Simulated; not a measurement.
# RbHgN3O6, r2SCAN: a self-consistent calculation at fixed positions

Program: an electronic-structure code (development build), plane waves with its own PAW datasets. The cell is strained, with displaced atoms. It was generated, and needn't be a real material.

## Input

Lengths are in Å, energies in eV and positions fractional. Keys for the starting density, mixing and convergence are left out.

```yaml
crystal:
  lattice:
    - [5.451929, 0.117023, 0.178049]
    - [0.117023, 5.360938, 0.048966]
    - [0.178049, 0.048966, 5.479826]
  atoms:
    - { symbol: Rb, position: [0.9973, 0.008057, 0.004648] }
    - { symbol: Hg, position: [0.499858, 0.50056, 0.511747] }
    - { symbol: "N", position: [0.000494, 0.511246, 0.486124] }
    - { symbol: "N", position: [0.506591, 0.996183, 0.507513] }
    - { symbol: "N", position: [0.505772, 0.501761, 0.998583] }
    - { symbol: O, position: [0.999522, 0.238567, 0.499066] }
    - { symbol: O, position: [0.995301, 0.755818, 0.506078] }
    - { symbol: O, position: [0.493895, 0.007104, 0.229364] }
    - { symbol: O, position: [0.507323, 0.003864, 0.763373] }
    - { symbol: O, position: [0.24385, 0.496551, 0.999184] }
    - { symbol: O, position: [0.756652, 0.495609, 0.007929] }
kpoints:
  mp_grid: { grid: [4, 4, 4], shift: [0.5, 0.0, 0.0] }
magnetization:
  spin_polarized: false
scf:
  occupations: { method: gaussian, width: 0.0602 }
  lower_state_search: "off"
hamiltonian:
  pseudopotentials: { kind: paw }
  xc: r2scan
basis:
  ecutwfc: 500
```

## Result

- Free energy: -21646.3890 eV per cell, -1967.8535 eV per atom (its zero depends on the PAW datasets)
- Energy extrapolated to zero smearing: -21646.3731 eV per cell
- Valence electrons: 80
- k-points at the start of the run: 32
- Spin: not polarised

Electrons near each atom are the smooth valence density's integral over a sphere (radii in Å: Rb 1.40, Hg 1.40, N 1.02, O 0.95). The spheres may overlap, only waves up to 11 Å⁻¹ are summed, and the values aren't ionic charges.

| Atom | Electrons |
|---|---|
| Rb 1 | 7.47 |
| Hg 2 | 18.47 |
| N 3 | 5.15 |
| N 4 | 4.84 |
| N 5 | 5.05 |
| O 6 | 5.48 |
| O 7 | 5.69 |
| O 8 | 5.43 |
| O 9 | 5.57 |
| O 10 | 5.52 |
| O 11 | 5.61 |

Long-wave Fourier components of the smooth valence density, as its integral over the cell times exp(-iG·r), in electrons:

| h k l | d, Å | Re | Im |
|---|---|---|---|
| 0 0 1 | 5.471 | -13.3 | 0.81 |
| 1 0 0 | 5.440 | -14.1 | 0.62 |
| 0 1 0 | 5.357 | -13.8 | -0.50 |
| 1 0 1 | 3.988 | 6.18 | -1.82 |
| 1 1 0 | 3.900 | 6.85 | 0.26 |
| 0 1 1 | 3.858 | 6.93 | -1.43 |
| 0 1 -1 | 3.797 | 7.47 | -0.37 |
| 1 0 -1 | 3.739 | 6.12 | 1.55 |
| 1 -1 0 | 3.738 | 6.80 | 0.17 |
| 1 1 1 | 3.266 | -1.32 | 0.60 |
| 1 -1 1 | 3.135 | -1.52 | 1.16 |
| 1 1 -1 | 3.092 | -0.01 | -1.61 |
| 1 -1 -1 | 3.040 | -0.52 | -1.02 |
| 0 0 2 | 2.735 | 31.4 | -2.49 |

This state isn't known to be the ground state.
